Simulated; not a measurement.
# YH2, r2SCAN: a self-consistent calculation at fixed positions

Program: an electronic-structure code (development build), plane waves with its own PAW datasets. The cell is a known structure type with other elements put in, at an estimated volume. It was generated, and needn't be a real material.

## Input

Lengths are in Å, energies in eV and positions fractional. Keys for the starting density, mixing and convergence are left out.

```yaml
crystal:
  lattice:
    - [0.0, 2.74005, 2.74005]
    - [2.74005, 0.0, 2.74005]
    - [2.74005, 2.74005, 0.0]
  atoms:
    - { symbol: "Y", position: [0.0, 0.0, 0.0] }
    - { symbol: H, position: [0.25, 0.25, 0.25] }
    - { symbol: H, position: [0.75, 0.75, 0.75] }
kpoints:
  mp_grid: { grid: [6, 6, 6], shift: [0.0, 0.0, 0.0] }
magnetization:
  spin_polarized: false
scf:
  occupations: { method: fermi_dirac }
  lower_state_search: "off"
hamiltonian:
  pseudopotentials: { kind: paw }
  xc: r2scan
basis:
  ecutwfc: 500
```

## Result

- Free energy: -3893.8378 eV per cell, -1297.9459 eV per atom (its zero depends on the PAW datasets)
- Energy extrapolated to zero smearing: -3893.8271 eV per cell
- Valence electrons: 13
- k-points at the start of the run: 16
- Spin: not polarised

Electrons near each atom are the smooth valence density's integral over a sphere (radii in Å: Y 1.40, H 0.66). The spheres may overlap, only waves up to 11 Å⁻¹ are summed, and the values aren't ionic charges.

| Atom | Electrons |
|---|---|
| Y 1 | 8.72 |
| H 2 | 0.66 |
| H 3 | 0.66 |

Long-wave Fourier components of the smooth valence density, as its integral over the cell times exp(-iG·r), in electrons:

| h k l | d, Å | Re | Im |
|---|---|---|---|
| 0 0 1 | 3.164 | 5.46 | 0.00 |
| 0 1 0 | 3.164 | 5.46 | 0.00 |
| 1 0 0 | 3.164 | 5.46 | 0.00 |
| 1 1 1 | 3.164 | 5.46 | 0.00 |
| 0 1 1 | 2.740 | 3.30 | 0.00 |
| 1 0 1 | 2.740 | 3.30 | 0.00 |
| 1 1 0 | 2.740 | 3.30 | 0.00 |
| 0 1 -1 | 1.938 | 3.61 | 0.00 |
| 1 0 -1 | 1.938 | 3.61 | 0.00 |
| 1 1 2 | 1.938 | 3.61 | 0.00 |
| 1 2 1 | 1.938 | 3.61 | 0.00 |
| 1 -1 0 | 1.938 | 3.61 | 0.00 |
| 2 1 1 | 1.938 | 3.61 | 0.00 |
| 0 1 2 | 1.652 | 1.77 | 0.00 |

This state isn't known to be the ground state.
